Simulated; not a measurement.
# Tl4Ca2O8, a composed functional: a self-consistent calculation at fixed positions

Program: an electronic-structure code (development build), plane waves with its own PAW datasets. The cell matches entry 1000379 of the Crystallography Open Database, at 1.040 times its volume per atom.

## Input

Lengths are in Å, energies in eV and positions fractional. Keys for the starting density, mixing and convergence are left out.

```yaml
crystal:
  lattice:
    - [3.369426, 0.0, 0.0]
    - [1.684713, -5.583794, 0.0]
    - [0.0, 0.0, -10.617416]
  atoms:
    - { symbol: Tl, position: [0.3652, 0.2696, 0.9275] }
    - { symbol: Tl, position: [0.6348, 0.7304, 0.4275] }
    - { symbol: Tl, position: [0.6348, 0.7304, 0.0725] }
    - { symbol: Tl, position: [0.3652, 0.2696, 0.5725] }
    - { symbol: Ca, position: [0.1076, 0.7848, 0.75] }
    - { symbol: Ca, position: [0.8924, 0.2152, 0.25] }
    - { symbol: O, position: [0.287, 0.426, 0.372] }
    - { symbol: O, position: [0.713, 0.574, 0.872] }
    - { symbol: O, position: [0.713, 0.574, 0.628] }
    - { symbol: O, position: [0.287, 0.426, 0.128] }
    - { symbol: O, position: [0.0, 0.0, 0.0] }
    - { symbol: O, position: [0.0, 0.0, 0.5] }
    - { symbol: O, position: [0.461, 0.078, 0.75] }
    - { symbol: O, position: [0.539, 0.922, 0.25] }
kpoints:
  mp_grid: { grid: [6, 3, 2], shift: [0.5, 0.5, 0.5] }
magnetization:
  spin_polarized: false
scf:
  occupations: { method: fermi_dirac }
  lower_state_search: "off"
hamiltonian:
  pseudopotentials: { kind: paw }
  xc:
    exchange: { pbe: { weight: 1.0, kappa: 1.081, mu: 0.1593 } }
    correlation: pbe
basis:
  ecutwfc: 420
```

## Result

- Free energy: -53492.5150 eV per cell, -3820.8939 eV per atom (its zero depends on the PAW datasets)
- Energy extrapolated to zero smearing: -53492.5124 eV per cell
- Valence electrons: 120
- k-points at the start of the run: 9
- Spin: not polarised

Electrons near each atom are the smooth valence density's integral over a sphere (radii in Å: Tl 1.40, Ca 1.40, O 0.95). The spheres may overlap, only waves up to 11 Å⁻¹ are summed, and the values aren't ionic charges.

| Atom | Electrons |
|---|---|
| Tl 1 | 11.23 |
| Tl 2 | 11.23 |
| Tl 3 | 11.23 |
| Tl 4 | 11.23 |
| Ca 5 | 8.56 |
| Ca 6 | 8.56 |
| O 7 | 5.53 |
| O 8 | 5.53 |
| O 9 | 5.53 |
| O 10 | 5.53 |
| O 11 | 5.53 |
| O 12 | 5.53 |
| O 13 | 5.61 |
| O 14 | 5.61 |

Long-wave Fourier components of the smooth valence density, as its integral over the cell times exp(-iG·r), in electrons:

| h k l | d, Å | Re | Im |
|---|---|---|---|
| 0 1 0 | 5.584 | -0.55 | 0.00 |
| 0 0 2 | 5.309 | 8.36 | 0.00 |
| 0 1 1 | 4.942 | 0.33 | 0.00 |
| 0 1 -1 | 4.942 | -0.33 | 0.00 |
| 0 1 2 | 3.847 | -3.70 | 0.00 |
| 0 1 -2 | 3.847 | -3.70 | 0.00 |
| 1 0 0 | 3.226 | -14.2 | 0.00 |
| 1 1 0 | 3.226 | -14.2 | 0.00 |
| 1 0 1 | 3.087 | 5.92 | 0.00 |
| 1 0 -1 | 3.087 | -5.92 | 0.00 |
| 1 1 1 | 3.087 | -5.92 | 0.00 |
| 1 1 -1 | 3.087 | 5.92 | 0.00 |
| 0 1 3 | 2.989 | 28.0 | 0.00 |
| 0 1 -3 | 2.989 | -28.0 | 0.00 |

This state isn't known to be the ground state.
